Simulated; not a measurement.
# Se6Tl3CsSn2, PBE: a self-consistent calculation at fixed positions

Program: an electronic-structure code (development build), plane waves with its own PAW datasets. The cell is a crystal's, with a point defect. It was generated, and needn't be a real material.

## Input

Lengths are in Å, energies in eV and positions fractional. Keys for the starting density, mixing and convergence are left out.

```yaml
crystal:
  lattice:
    - [-0.001118, 4.061205, 0.004452]
    - [12.22431, -2.03396, 0.007814]
    - [0.545454, -0.008702, -7.688684]
  atoms:
    - { symbol: Se, position: [0.111067, 0.173619, 0.987522] }
    - { symbol: Se, position: [0.913787, 0.817233, 0.002194] }
    - { symbol: Tl, position: [0.488364, 0.025042, 0.763274] }
    - { symbol: Cs, position: [0.486407, 0.985708, 0.254949] }
    - { symbol: Tl, position: [0.358586, 0.676689, 0.766919] }
    - { symbol: Tl, position: [0.674834, 0.315206, 0.223207] }
    - { symbol: Sn, position: [0.150971, 0.293955, 0.734521] }
    - { symbol: Sn, position: [0.871136, 0.706033, 0.289924] }
    - { symbol: Se, position: [0.062964, 0.183429, 0.458575] }
    - { symbol: Se, position: [0.914923, 0.843006, 0.496217] }
    - { symbol: Se, position: [0.67868, 0.433024, 0.703453] }
    - { symbol: Se, position: [0.261143, 0.568818, 0.269728] }
kpoints:
  mp_grid: { grid: [5, 2, 3], shift: [0.0, 0.5, 0.0] }
magnetization:
  spin_polarized: false
scf:
  occupations: { method: fermi_dirac }
  lower_state_search: "off"
hamiltonian:
  pseudopotentials: { kind: paw }
  xc: pbe
basis:
  ecutwfc: 420
```

## Result

- Free energy: -84871.2370 eV per cell, -7072.6031 eV per atom (its zero depends on the PAW datasets)
- Energy extrapolated to zero smearing: -84871.2339 eV per cell
- Valence electrons: 172
- k-points at the start of the run: 15
- Spin: not polarised

Electrons near each atom are the smooth valence density's integral over a sphere (radii in Å: Se 1.40, Tl 1.40, Cs 1.40, Sn 1.40). The spheres may overlap, only waves up to 11 Å⁻¹ are summed, and the values aren't ionic charges.

| Atom | Electrons |
|---|---|
| Se 1 | 15.09 |
| Se 2 | 15.00 |
| Tl 3 | 11.14 |
| Cs 4 | 6.75 |
| Tl 5 | 11.12 |
| Tl 6 | 11.16 |
| Sn 7 | 12.33 |
| Sn 8 | 12.35 |
| Se 9 | 14.97 |
| Se 10 | 15.10 |
| Se 11 | 14.94 |
| Se 12 | 14.94 |

Long-wave Fourier components of the smooth valence density, as its integral over the cell times exp(-iG·r), in electrons:

| h k l | d, Å | Re | Im |
|---|---|---|---|
| 0 1 0 | 12.194 | 2.91 | -2.09 |
| 0 0 1 | 7.689 | -6.14 | 0.75 |
| 0 1 1 | 6.720 | 20.2 | 2.09 |
| 0 1 -1 | 6.308 | -10.1 | -2.93 |
| 0 2 0 | 6.097 | -31.6 | -1.45 |
| 0 2 1 | 4.949 | -17.9 | 1.73 |
| 0 2 -1 | 4.622 | 9.04 | -10.4 |
| 0 3 0 | 4.065 | -12.8 | 2.78 |
| 1 -1 0 | 4.006 | 27.4 | -1.61 |
| 1 0 0 | 4.006 | 26.4 | -2.14 |
| 0 0 2 | 3.845 | -21.1 | 8.10 |
| 0 1 2 | 3.743 | 34.3 | 10.2 |
| 0 3 1 | 3.702 | 21.9 | 0.94 |
| 1 -2 0 | 3.634 | -3.40 | -1.75 |

This state isn't known to be the ground state.
